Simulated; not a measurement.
# Si4Hg4Eu2, a composed functional: a self-consistent calculation at fixed positions

Program: an electronic-structure code (development build), plane waves with its own PAW datasets. The cell is a known structure type with other elements put in, then strained and with its atoms displaced. It was generated, and needn't be a real material.

## Input

Lengths are in Å, energies in eV and positions fractional. Keys for the starting density, mixing and convergence are left out.

```yaml
crystal:
  lattice:
    - [-0.040448, 5.595507, 3.66788]
    - [0.067135, -5.525154, 3.558584]
    - [6.232418, -0.096619, -3.589554]
  atoms:
    - { symbol: Si, position: [0.678152, 0.784803, 0.234531] }
    - { symbol: Si, position: [0.073749, 0.454448, 0.242436] }
    - { symbol: Si, position: [0.272722, 0.178019, 0.754223] }
    - { symbol: Si, position: [0.916955, 0.575298, 0.745809] }
    - { symbol: Hg, position: [0.694284, 0.474388, 0.992478] }
    - { symbol: Hg, position: [0.008902, 0.77394, 0.521356] }
    - { symbol: Hg, position: [0.242773, 0.452639, 0.993763] }
    - { symbol: Hg, position: [0.986496, 0.263724, 0.4924] }
    - { symbol: Eu, position: [0.32404, 0.111428, 0.239026] }
    - { symbol: Eu, position: [0.635497, 0.932684, 0.764584] }
kpoints:
  mp_grid: { grid: [4, 4, 3], shift: [0.0, 0.5, 0.0] }
magnetization:
  spin_polarized: false
scf:
  occupations: { method: fermi_dirac, width: 0.0251 }
  lower_state_search: "off"
hamiltonian:
  pseudopotentials: { kind: paw }
  xc:
    exchange: { pbe: { weight: 1.0, kappa: 0.635, mu: 0.1397 } }
    correlation: pbe
basis:
  ecutwfc: 420
```

## Result

- Free energy: -74515.5176 eV per cell, -7451.5518 eV per atom (its zero depends on the PAW datasets)
- Energy extrapolated to zero smearing: -74515.3417 eV per cell
- Valence electrons: 130
- k-points at the start of the run: 24
- Spin: not polarised

Electrons near each atom are the smooth valence density's integral over a sphere (radii in Å: Si 1.40, Hg 1.40, Eu 1.40). The spheres may overlap, only waves up to 11 Å⁻¹ are summed, and the values aren't ionic charges.

| Atom | Electrons |
|---|---|
| Si 1 | 3.34 |
| Si 2 | 3.31 |
| Si 3 | 3.81 |
| Si 4 | 3.20 |
| Hg 5 | 18.88 |
| Hg 6 | 18.92 |
| Hg 7 | 18.98 |
| Hg 8 | 18.75 |
| Eu 9 | 14.62 |
| Eu 10 | 14.63 |

Long-wave Fourier components of the smooth valence density, as its integral over the cell times exp(-iG·r), in electrons:

| h k l | d, Å | Re | Im |
|---|---|---|---|
| 0 0 1 | 6.245 | 2.91 | 3.04 |
| 1 -1 0 | 5.559 | 6.31 | -0.89 |
| 1 0 -1 | 5.500 | -20.5 | -0.40 |
| 1 0 0 | 5.482 | 17.1 | -2.56 |
| 0 1 0 | 5.448 | -12.3 | -10.5 |
| 0 1 -1 | 5.376 | -18.2 | -9.16 |
| 1 -1 -1 | 4.193 | 22.7 | 5.53 |
| 1 -1 1 | 4.112 | -6.75 | -5.00 |
| 1 1 -1 | 3.613 | 8.46 | 0.85 |
| 0 1 1 | 3.449 | -38.0 | -4.88 |
| 1 0 -2 | 3.448 | 35.9 | 4.70 |
| 1 0 1 | 3.434 | -48.5 | -1.97 |
| 0 1 -2 | 3.394 | -45.5 | -2.41 |
| 2 -1 -1 | 3.224 | 8.71 | -2.63 |

This state isn't known to be the ground state.
